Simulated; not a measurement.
# COH2, a composed functional: a self-consistent calculation at fixed positions

Program: an electronic-structure code (development build), plane waves with its own PAW datasets. The system is an isolated atom, molecule or cluster in a periodic box.

## Input

Lengths are in Å, energies in eV and positions fractional. Keys for the starting density, mixing and convergence are left out.

```yaml
crystal:
  lattice:
    - [12.86293, 0.0, 0.0]
    - [0.0, 12.795127, 0.0]
    - [0.0, 0.0, 11.613791]
  atoms:
    - { symbol: C, position: [0.496466807, 0.509108202, 0.50385824] }
    - { symbol: O, position: [0.426488879, 0.571251115, 0.472360534] }
    - { symbol: H, position: [0.573511121, 0.530256751, 0.527639466] }
    - { symbol: H, position: [0.485881912, 0.428748885, 0.482366305] }
kpoints:
  mp_grid: { grid: [1, 1, 1], shift: [0.0, 0.0, 0.0] }
magnetization:
  spin_polarized: false
scf:
  occupations: { method: fermi_dirac }
  lower_state_search: "off"
hamiltonian:
  pseudopotentials: { kind: paw }
  xc: { exchange: { rpbe: 0.68, slater: 0.32 }, correlation: pbe }
basis:
  ecutwfc: 420
```

## Result

- Free energy: -839.5397 eV per cell, -209.8849 eV per atom (its zero depends on the PAW datasets)
- Energy extrapolated to zero smearing: -839.5397 eV per cell
- Valence electrons: 12
- k-points at the start of the run: 1
- Spin: not polarised

Electrons near each atom are the smooth valence density's integral over a sphere (radii in Å: C 1.06, O 0.95, H 0.66). The spheres may overlap, only waves up to 11 Å⁻¹ are summed, and the values aren't ionic charges.

| Atom | Electrons |
|---|---|
| C 1 | 4.91 |
| O 2 | 5.82 |
| H 3 | 0.91 |
| H 4 | 0.91 |

Long-wave Fourier components of the smooth valence density, as its integral over the cell times exp(-iG·r), in electrons:

| h k l | d, Å | Re | Im |
|---|---|---|---|
| 1 0 0 | 12.863 | -11.0 | -2.52 |
| 0 1 0 | 12.795 | -11.0 | 2.67 |
| 0 0 1 | 11.614 | -11.5 | -0.92 |
| 1 1 0 | 9.071 | 11.1 | -0.12 |
| 1 -1 0 | 9.071 | 8.96 | 4.52 |
| 1 0 1 | 8.620 | 9.99 | 3.23 |
| 1 0 -1 | 8.620 | 11.1 | 1.62 |
| 0 1 1 | 8.600 | 10.9 | -1.77 |
| 0 1 -1 | 8.600 | 10.2 | -3.35 |
| 1 1 1 | 7.149 | -10.5 | -0.79 |
| 1 1 -1 | 7.149 | -10.8 | 1.01 |
| 1 -1 1 | 7.149 | -7.80 | -4.82 |
| 1 -1 -1 | 7.149 | -9.44 | -3.85 |
| 2 0 0 | 6.431 | 8.21 | 4.25 |

This state isn't known to be the ground state.
